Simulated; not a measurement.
# La3In, PBEsol: a self-consistent calculation at fixed positions

Program: an electronic-structure code (development build), plane waves with its own PAW datasets. The cell is strained, with displaced atoms. It was generated, and needn't be a real material.

## Input

Lengths are in Å, energies in eV and positions fractional. Keys for the starting density, mixing and convergence are left out.

```yaml
crystal:
  lattice:
    - [5.14877, 0.092716, 0.067823]
    - [0.092716, 5.185354, -0.014144]
    - [0.067823, -0.014144, 5.027435]
  atoms:
    - { symbol: La, position: [0.973802, 0.51069, 0.521266] }
    - { symbol: La, position: [0.468013, 0.012146, 0.511697] }
    - { symbol: La, position: [0.571947, 0.515571, 0.99491] }
    - { symbol: In, position: [0.97634, 0.98049, 0.990717] }
kpoints:
  mp_grid: { grid: [4, 4, 4], shift: [0.0, 0.5, 0.5] }
magnetization:
  spin_polarized: false
scf:
  occupations: { method: fermi_dirac, width: 0.0515 }
  lower_state_search: "off"
hamiltonian:
  pseudopotentials: { kind: paw }
  xc: pbesol
basis:
  ecutwfc: 420
```

## Result

- Free energy: -24010.1855 eV per cell, -6002.5464 eV per atom (its zero depends on the PAW datasets)
- Energy extrapolated to zero smearing: -24010.1658 eV per cell
- Valence electrons: 46
- k-points at the start of the run: 32
- Spin: not polarised

Electrons near each atom are the smooth valence density's integral over a sphere (radii in Å: La 1.40, In 1.40). The spheres may overlap, only waves up to 11 Å⁻¹ are summed, and the values aren't ionic charges.

| Atom | Electrons |
|---|---|
| La 1 | 8.30 |
| La 2 | 8.24 |
| La 3 | 8.32 |
| In 4 | 11.49 |

Long-wave Fourier components of the smooth valence density, as its integral over the cell times exp(-iG·r), in electrons:

| h k l | d, Å | Re | Im |
|---|---|---|---|
| 0 1 0 | 5.183 | 3.04 | 1.99 |
| 1 0 0 | 5.145 | 3.81 | 4.66 |
| 0 0 1 | 5.026 | 3.22 | 2.41 |
| 1 1 0 | 3.719 | 2.48 | -1.67 |
| 1 0 1 | 3.644 | 3.78 | 4.46 |
| 0 1 -1 | 3.619 | 3.61 | 1.63 |
| 0 1 1 | 3.597 | 3.41 | 1.62 |
| 1 -1 0 | 3.587 | 3.63 | -4.19 |
| 1 0 -1 | 3.548 | 4.21 | 3.01 |
| 1 1 1 | 3.011 | 18.5 | 0.56 |
| 1 1 -1 | 2.968 | 18.0 | 1.10 |
| 1 -1 1 | 2.952 | 18.6 | 0.57 |
| 1 -1 -1 | 2.889 | 17.5 | 0.97 |
| 0 2 0 | 2.591 | 15.1 | 0.14 |

This state isn't known to be the ground state.
